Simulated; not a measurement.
# MnSb, r2SCAN: a self-consistent calculation at fixed positions

Program: an electronic-structure code (development build), plane waves with its own PAW datasets. The cell is a known structure type with other elements put in, at an estimated volume. It was generated, and needn't be a real material.

## Input

Lengths are in Å, energies in eV and positions fractional. Keys for the starting density, mixing and convergence are left out.

```yaml
crystal:
  lattice:
    - [0.0, 2.75240586, 2.75240586]
    - [2.75240586, 0.0, 2.75240586]
    - [2.75240586, 2.75240586, 0.0]
  atoms:
    - { symbol: Mn, position: [0.0, 0.0, 0.0], spin: 4.0 }
    - { symbol: Sb, position: [0.5, 0.5, 0.5] }
kpoints:
  mp_grid: { grid: [6, 6, 6], shift: [0.0, 0.0, 0.0] }
magnetization:
  spin_polarized: true
scf:
  occupations: { method: fermi_dirac }
hamiltonian:
  pseudopotentials: { kind: paw }
  xc: r2scan
basis:
  ecutwfc: 500
```

## Result

- Free energy: -10403.4016 eV per cell, -5201.7008 eV per atom (its zero depends on the PAW datasets)
- Energy extrapolated to zero smearing: -10403.3940 eV per cell
- Valence electrons: 30
- k-points at the start of the run: 16
- Spin: collinear
- Total spin moment of the cell: about 3.9 μB

Electrons near each atom are the smooth valence density's integral over a sphere (radii in Å: Mn 1.40, Sb 1.40). The spheres may overlap, only waves up to 11 Å⁻¹ are summed, and the values aren't ionic charges. The spin moments are the program's own, from other spheres that don't overlap.

| Atom | Electrons | Spin moment, μB |
|---|---|---|
| Mn 1 | 14.16 | 4.00 |
| Sb 2 | 13.29 | -0.15 |

Long-wave Fourier components of the smooth valence density, as its integral over the cell times exp(-iG·r), in electrons:

| h k l | d, Å | Re | Im |
|---|---|---|---|
| 0 0 1 | 3.178 | 1.36 | 0.00 |
| 0 1 0 | 3.178 | 1.36 | 0.00 |
| 1 0 0 | 3.178 | 1.36 | 0.00 |
| 1 1 1 | 3.178 | 1.36 | 0.00 |
| 0 1 1 | 2.752 | 18.0 | 0.00 |
| 1 0 1 | 2.752 | 18.0 | 0.00 |
| 1 1 0 | 2.752 | 18.0 | 0.00 |
| 0 1 -1 | 1.946 | 13.0 | 0.00 |
| 1 0 -1 | 1.946 | 13.0 | 0.00 |
| 1 1 2 | 1.946 | 13.0 | 0.00 |
| 1 2 1 | 1.946 | 13.0 | 0.00 |
| 1 -1 0 | 1.946 | 13.0 | 0.00 |
| 2 1 1 | 1.946 | 13.0 | 0.00 |
| 1 1 -1 | 1.660 | 1.56 | 0.00 |

This state isn't known to be the ground state.
